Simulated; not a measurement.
# Li2Ru2Al2O8, a composed functional: a self-consistent calculation at fixed positions

Program: an electronic-structure code (development build), plane waves with its own PAW datasets. The cell is a known structure type with other elements put in, at an estimated volume. It was generated, and needn't be a real material.

## Input

Lengths are in Å, energies in eV and positions fractional. Keys for the starting density, mixing and convergence are left out.

```yaml
crystal:
  lattice:
    - [2.887365, 4.379036, 0.0]
    - [2.887365, -4.379036, 0.0]
    - [0.0, 0.0, -6.374744]
  atoms:
    - { symbol: Li, position: [0.6637, 0.3363, 0.75] }
    - { symbol: Li, position: [0.3363, 0.6637, 0.25] }
    - { symbol: Ru, position: [0.0, 0.0, 0.0] }
    - { symbol: Ru, position: [0.0, 0.0, 0.5] }
    - { symbol: Al, position: [0.35663, 0.64337, 0.75] }
    - { symbol: Al, position: [0.64337, 0.35663, 0.25] }
    - { symbol: O, position: [0.72025, 0.76075, 0.75] }
    - { symbol: O, position: [0.27975, 0.23925, 0.25] }
    - { symbol: O, position: [0.76075, 0.72025, 0.25] }
    - { symbol: O, position: [0.23925, 0.27975, 0.75] }
    - { symbol: O, position: [0.246, 0.754, 0.96772] }
    - { symbol: O, position: [0.754, 0.246, 0.46772] }
    - { symbol: O, position: [0.754, 0.246, 0.03228] }
    - { symbol: O, position: [0.246, 0.754, 0.53228] }
kpoints:
  mp_grid: { grid: [4, 4, 3], shift: [0.0, 0.0, 0.0] }
magnetization:
  spin_polarized: false
scf:
  occupations: { method: fermi_dirac }
  lower_state_search: "off"
hamiltonian:
  pseudopotentials: { kind: paw }
  xc:
    exchange: { pbe: { weight: 1.0, kappa: 0.86, mu: 0.139 } }
    correlation: pbesol
basis:
  ecutwfc: 420
```

## Result

- Free energy: -17619.0890 eV per cell, -1258.5064 eV per atom (its zero depends on the PAW datasets)
- Energy extrapolated to zero smearing: -17618.8458 eV per cell
- Valence electrons: 92
- k-points at the start of the run: 14
- Spin: not polarised

Electrons near each atom are the smooth valence density's integral over a sphere (radii in Å: Li 1.40, Ru 1.40, Al 1.40, O 0.95). The spheres may overlap, only waves up to 11 Å⁻¹ are summed, and the values aren't ionic charges.

| Atom | Electrons |
|---|---|
| Li 1 | 3.29 |
| Li 2 | 3.29 |
| Ru 3 | 14.71 |
| Ru 4 | 14.71 |
| Al 5 | 4.90 |
| Al 6 | 4.90 |
| O 7 | 5.67 |
| O 8 | 5.67 |
| O 9 | 5.67 |
| O 10 | 5.67 |
| O 11 | 5.67 |
| O 12 | 5.67 |
| O 13 | 5.67 |
| O 14 | 5.67 |

Long-wave Fourier components of the smooth valence density, as its integral over the cell times exp(-iG·r), in electrons:

| h k l | d, Å | Re | Im |
|---|---|---|---|
| 0 1 0 | 4.821 | 20.5 | 0.00 |
| 1 0 0 | 4.821 | 20.5 | 0.00 |
| 1 -1 0 | 4.379 | 20.6 | 0.00 |
| 0 1 1 | 3.845 | -2.18 | 0.00 |
| 0 1 -1 | 3.845 | 2.18 | 0.00 |
| 1 0 1 | 3.845 | 2.18 | 0.00 |
| 1 0 -1 | 3.845 | -2.18 | 0.00 |
| 1 -1 1 | 3.610 | -2.71 | 0.00 |
| 1 -1 -1 | 3.610 | 2.71 | 0.00 |
| 0 0 2 | 3.187 | 13.5 | 0.00 |
| 1 1 0 | 2.887 | 22.8 | 0.00 |
| 0 1 2 | 2.659 | 20.4 | 0.00 |
| 0 1 -2 | 2.659 | 20.4 | 0.00 |
| 1 0 2 | 2.659 | 20.4 | 0.00 |

This state isn't known to be the ground state.
